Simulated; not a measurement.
# F8Zn2Sr2Pd, PBEsol: a self-consistent calculation at fixed positions

Program: an electronic-structure code (development build), plane waves with its own PAW datasets. The cell is a crystal's, with a point defect. It was generated, and needn't be a real material.

## Input

Lengths are in Å, energies in eV and positions fractional. Keys for the starting density, mixing and convergence are left out.

```yaml
crystal:
  lattice:
    - [0.023791, 5.743047, -0.164387]
    - [5.907891, 0.023791, -0.154225]
    - [3.130838, 3.059287, -6.086252]
  atoms:
    - { symbol: F, position: [0.234189, 0.330955, 0.836405] }
    - { symbol: F, position: [0.067985, 0.190256, 0.332158] }
    - { symbol: F, position: [0.942889, 0.848748, 0.830357] }
    - { symbol: F, position: [0.594385, 0.480456, 0.329677] }
    - { symbol: F, position: [0.521031, 0.927031, 0.663552] }
    - { symbol: F, position: [0.67883, 0.062778, 0.168765] }
    - { symbol: F, position: [0.806179, 0.400469, 0.666681] }
    - { symbol: F, position: [0.163366, 0.778886, 0.164032] }
    - { symbol: Zn, position: [0.006327, 0.998851, 0.000265] }
    - { symbol: Zn, position: [0.751987, 0.25482, 0.499027] }
    - { symbol: Sr, position: [0.504234, 0.502484, 0.000893] }
    - { symbol: Sr, position: [0.252288, 0.754749, 0.498551] }
    - { symbol: Pd, position: [0.877838, 0.165874, 0.224726] }
kpoints:
  mp_grid: { grid: [4, 4, 3], shift: [0.0, 0.0, 0.5] }
magnetization:
  spin_polarized: false
scf:
  occupations: { method: fermi_dirac }
  lower_state_search: "off"
hamiltonian:
  pseudopotentials: { kind: paw }
  xc: pbesol
basis:
  ecutwfc: 420
```

## Result

- Free energy: -26859.4379 eV per cell, -2066.1106 eV per atom (its zero depends on the PAW datasets)
- Energy extrapolated to zero smearing: -26859.4379 eV per cell
- Valence electrons: 118
- k-points at the start of the run: 26
- Spin: not polarised

Electrons near each atom are the smooth valence density's integral over a sphere (radii in Å: F 0.96, Zn 1.40, Sr 1.40, Pd 1.40). The spheres may overlap, only waves up to 11 Å⁻¹ are summed, and the values aren't ionic charges.

| Atom | Electrons |
|---|---|
| F 1 | 6.70 |
| F 2 | 7.04 |
| F 3 | 6.67 |
| F 4 | 6.69 |
| F 5 | 6.70 |
| F 6 | 7.16 |
| F 7 | 6.68 |
| F 8 | 6.70 |
| Zn 9 | 12.25 |
| Zn 10 | 12.40 |
| Sr 11 | 7.93 |
| Sr 12 | 7.92 |
| Pd 13 | 20.03 |

Long-wave Fourier components of the smooth valence density, as its integral over the cell times exp(-iG·r), in electrons:

| h k l | d, Å | Re | Im |
|---|---|---|---|
| 0 0 1 | 5.913 | 2.63 | -16.0 |
| 0 1 1 | 5.397 | -5.13 | -2.65 |
| 1 0 1 | 5.282 | 19.8 | -17.4 |
| 0 1 0 | 5.171 | 14.9 | -20.4 |
| 1 0 0 | 5.047 | 17.8 | 17.6 |
| 1 1 1 | 4.125 | -2.33 | -13.9 |
| 1 -1 0 | 4.101 | -3.55 | 13.1 |
| 1 1 2 | 3.516 | 14.6 | -1.96 |
| 1 -1 1 | 3.377 | 41.2 | 4.58 |
| 1 -1 -1 | 3.363 | 16.6 | -1.50 |
| 0 1 2 | 3.362 | 0.39 | -1.78 |
| 1 0 2 | 3.340 | 4.08 | -1.81 |
| 1 1 0 | 3.264 | 41.7 | -4.57 |
| 0 1 -1 | 3.200 | 21.0 | 14.3 |

This state isn't known to be the ground state.
